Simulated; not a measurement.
# Ca3Li3Pb3, r2SCAN: a self-consistent calculation at fixed positions

Program: an electronic-structure code (development build), plane waves with its own PAW datasets. The cell is strained, with displaced atoms. It was generated, and needn't be a real material.

## Input

Lengths are in Å, energies in eV and positions fractional. Keys for the starting density, mixing and convergence are left out.

```yaml
crystal:
  lattice:
    - [2.371729, 4.050527, -0.067354]
    - [-2.655001, 4.214074, -0.017495]
    - [-0.111079, -0.109137, 10.626782]
  atoms:
    - { symbol: Ca, position: [0.957356, 0.020712, 0.325119] }
    - { symbol: Ca, position: [0.024314, 0.966373, 0.655545] }
    - { symbol: Ca, position: [0.001157, 0.02731, 0.004738] }
    - { symbol: Li, position: [0.6261, 0.65665, 0.196202] }
    - { symbol: Li, position: [0.629475, 0.667273, 0.78553] }
    - { symbol: Li, position: [0.400492, 0.298193, 0.510425] }
    - { symbol: Pb, position: [0.337364, 0.32047, 0.154454] }
    - { symbol: Pb, position: [0.294086, 0.353564, 0.842375] }
    - { symbol: Pb, position: [0.664202, 0.672031, 0.481908] }
kpoints:
  mp_grid: { grid: [4, 4, 2], shift: [0.0, 0.5, 0.0] }
magnetization:
  spin_polarized: false
scf:
  occupations: { method: fermi_dirac }
  lower_state_search: "off"
hamiltonian:
  pseudopotentials: { kind: paw }
  xc: r2scan
basis:
  ecutwfc: 500
```

## Result

- Free energy: -41847.6505 eV per cell, -4649.7389 eV per atom (its zero depends on the PAW datasets)
- Energy extrapolated to zero smearing: -41847.6011 eV per cell
- Valence electrons: 81
- k-points at the start of the run: 16
- Spin: not polarised

Electrons near each atom are the smooth valence density's integral over a sphere (radii in Å: Ca 1.40, Li 1.40, Pb 1.40). The spheres may overlap, only waves up to 11 Å⁻¹ are summed, and the values aren't ionic charges.

| Atom | Electrons |
|---|---|
| Ca 1 | 8.45 |
| Ca 2 | 8.42 |
| Ca 3 | 8.44 |
| Li 4 | 2.76 |
| Li 5 | 2.69 |
| Li 6 | 2.71 |
| Pb 7 | 12.22 |
| Pb 8 | 12.17 |
| Pb 9 | 12.23 |

Long-wave Fourier components of the smooth valence density, as its integral over the cell times exp(-iG·r), in electrons:

| h k l | d, Å | Re | Im |
|---|---|---|---|
| 0 0 1 | 10.623 | 0.18 | -1.95 |
| 0 0 2 | 5.312 | 1.04 | 0.21 |
| 0 1 0 | 4.420 | 2.76 | -7.36 |
| 1 0 0 | 4.165 | 2.81 | -6.82 |
| 1 1 0 | 4.125 | 2.52 | 5.57 |
| 0 1 1 | 4.092 | -2.95 | -18.2 |
| 0 1 -1 | 4.071 | 0.75 | -14.8 |
| 1 0 -1 | 3.916 | -2.73 | -17.9 |
| 1 1 -1 | 3.873 | -0.59 | 12.4 |
| 1 0 1 | 3.840 | 5.89 | -13.9 |
| 1 1 1 | 3.817 | -1.30 | 10.8 |
| 0 0 3 | 3.541 | -12.1 | -1.88 |
| 0 1 2 | 3.410 | 0.03 | 4.19 |
| 0 1 -2 | 3.385 | 1.74 | 9.89 |

This state isn't known to be the ground state.
